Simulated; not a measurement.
# BrMg, PBE0: a self-consistent calculation at fixed positions

Program: an electronic-structure code (development build), plane waves with its own PAW datasets. The cell is a known structure type with other elements put in, then strained and with its atoms displaced. It was generated, and needn't be a real material.

## Input

Lengths are in Å, energies in eV and positions fractional. Keys for the starting density, mixing and convergence are left out.

```yaml
crystal:
  lattice:
    - [3.565194, -0.01296, 0.003836]
    - [-0.01296, 3.553719, -0.056388]
    - [0.003836, -0.056388, 3.517566]
  atoms:
    - { symbol: Br, position: [0.864373, 0.056677, 0.019853] }
    - { symbol: Mg, position: [0.389697, 0.525495, 0.524484] }
kpoints:
  mp_grid: { grid: [3, 3, 3], shift: [0, 0, 0] }
magnetization:
  spin_polarized: false
scf:
  occupations: { method: cold, width: 0.0203 }
hamiltonian:
  pseudopotentials: { kind: paw }
  xc: pbe0
basis:
  ecutwfc: 420
```

## Result

The hybrid ran on the mesh above. Its free energy and density were then corrected to a 5×5×5 mesh, by adding the change that a PBE run showed between the two meshes.

- Free energy: -4709.9229 eV per cell, -2354.9614 eV per atom (its zero depends on the PAW datasets)
- Valence electrons: 17
- k-points at the start of the run: 14
- Spin: not polarised

Electrons near each atom are the smooth valence density's integral over a sphere (radii in Å: Br 1.40, Mg 1.40). The spheres may overlap, only waves up to 11 Å⁻¹ are summed, and the values aren't ionic charges.

| Atom | Electrons |
|---|---|
| Br 1 | 6.11 |
| Mg 2 | 8.75 |

Long-wave Fourier components of the smooth valence density, as its integral over the cell times exp(-iG·r), in electrons:

| h k l | d, Å | Re | Im |
|---|---|---|---|
| 1 0 0 | 3.565 | -3.35 | -2.02 |
| 0 1 0 | 3.552 | -4.00 | -0.07 |
| 0 0 1 | 3.516 | -3.77 | 0.69 |
| 0 1 -1 | 2.540 | 8.43 | -0.49 |
| 1 -1 0 | 2.526 | 4.96 | 6.72 |
| 1 1 0 | 2.507 | 7.25 | 4.20 |
| 1 0 1 | 2.506 | 6.94 | 4.57 |
| 1 0 -1 | 2.501 | 5.32 | 6.39 |
| 0 1 1 | 2.460 | 7.69 | -2.81 |
| 1 -1 1 | 2.075 | -4.09 | -3.01 |
| 1 1 -1 | 2.062 | -3.85 | -3.23 |
| 1 -1 -1 | 2.028 | -2.92 | -4.15 |
| 1 1 1 | 2.021 | -4.67 | -1.87 |
| 2 0 0 | 1.783 | 0.94 | 5.50 |

This state isn't known to be the ground state.
